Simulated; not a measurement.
# Ba3In2O6, r2SCAN: a self-consistent calculation at fixed positions

Program: an electronic-structure code (development build), plane waves with its own PAW datasets. The cell is strained, with displaced atoms. It was generated, and needn't be a real material.

## Input

Lengths are in Å, energies in eV and positions fractional. Keys for the starting density, mixing and convergence are left out.

```yaml
crystal:
  lattice:
    - [-0.027866, 4.267755, 0.023508]
    - [4.246236, -0.027866, 0.035855]
    - [2.016441, 2.059138, -11.045274]
  atoms:
    - { symbol: Ba, position: [0.494909, 0.502876, 0.997222] }
    - { symbol: In, position: [0.120917, 0.092008, 0.789303] }
    - { symbol: In, position: [0.896144, 0.906031, 0.191479] }
    - { symbol: O, position: [0.210461, 0.196669, 0.61678] }
    - { symbol: O, position: [0.787415, 0.824705, 0.407843] }
    - { symbol: Ba, position: [0.685671, 0.680294, 0.636697] }
    - { symbol: Ba, position: [0.279603, 0.293233, 0.367524] }
    - { symbol: O, position: [0.09631, 0.59056, 0.829112] }
    - { symbol: O, position: [0.576515, 0.083965, 0.83436] }
    - { symbol: O, position: [0.915685, 0.414653, 0.171134] }
    - { symbol: O, position: [0.404528, 0.919463, 0.164041] }
kpoints:
  mp_grid: { grid: [4, 4, 2], shift: [0.0, 0.5, 0.0] }
magnetization:
  spin_polarized: false
scf:
  occupations: { method: fermi_dirac, width: 0.0266 }
  lower_state_search: "off"
hamiltonian:
  pseudopotentials: { kind: paw }
  xc: r2scan
basis:
  ecutwfc: 500
```

## Result

- Free energy: -32538.5861 eV per cell, -2958.0533 eV per atom (its zero depends on the PAW datasets)
- Energy extrapolated to zero smearing: -32538.5861 eV per cell
- Valence electrons: 92
- k-points at the start of the run: 16
- Spin: not polarised

Electrons near each atom are the smooth valence density's integral over a sphere (radii in Å: Ba 1.40, In 1.40, O 0.95). The spheres may overlap, only waves up to 11 Å⁻¹ are summed, and the values aren't ionic charges.

| Atom | Electrons |
|---|---|
| Ba 1 | 7.39 |
| In 2 | 11.86 |
| In 3 | 11.52 |
| O 4 | 5.70 |
| O 5 | 5.57 |
| Ba 6 | 7.36 |
| Ba 7 | 7.33 |
| O 8 | 5.67 |
| O 9 | 5.66 |
| O 10 | 5.67 |
| O 11 | 5.66 |

Long-wave Fourier components of the smooth valence density, as its integral over the cell times exp(-iG·r), in electrons:

| h k l | d, Å | Re | Im |
|---|---|---|---|
| 0 0 1 | 11.073 | 6.78 | 1.57 |
| 0 0 2 | 5.537 | -20.9 | -2.23 |
| 1 0 0 | 4.199 | 7.86 | -2.16 |
| 0 1 0 | 4.183 | 10.6 | -0.35 |
| 1 0 1 | 4.181 | 8.86 | -2.00 |
| 0 1 1 | 4.157 | 6.47 | 0.33 |
| 1 0 -1 | 3.712 | -11.8 | 1.07 |
| 0 1 -1 | 3.708 | -9.06 | 1.16 |
| 0 0 3 | 3.691 | -17.8 | -3.61 |
| 1 0 2 | 3.677 | -9.38 | 1.49 |
| 0 1 2 | 3.654 | -9.45 | 1.46 |
| 0 1 -2 | 3.091 | -15.5 | 2.07 |
| 1 0 -2 | 3.090 | -16.5 | 3.95 |
| 1 0 3 | 3.056 | -15.7 | -3.74 |

This state isn't known to be the ground state.
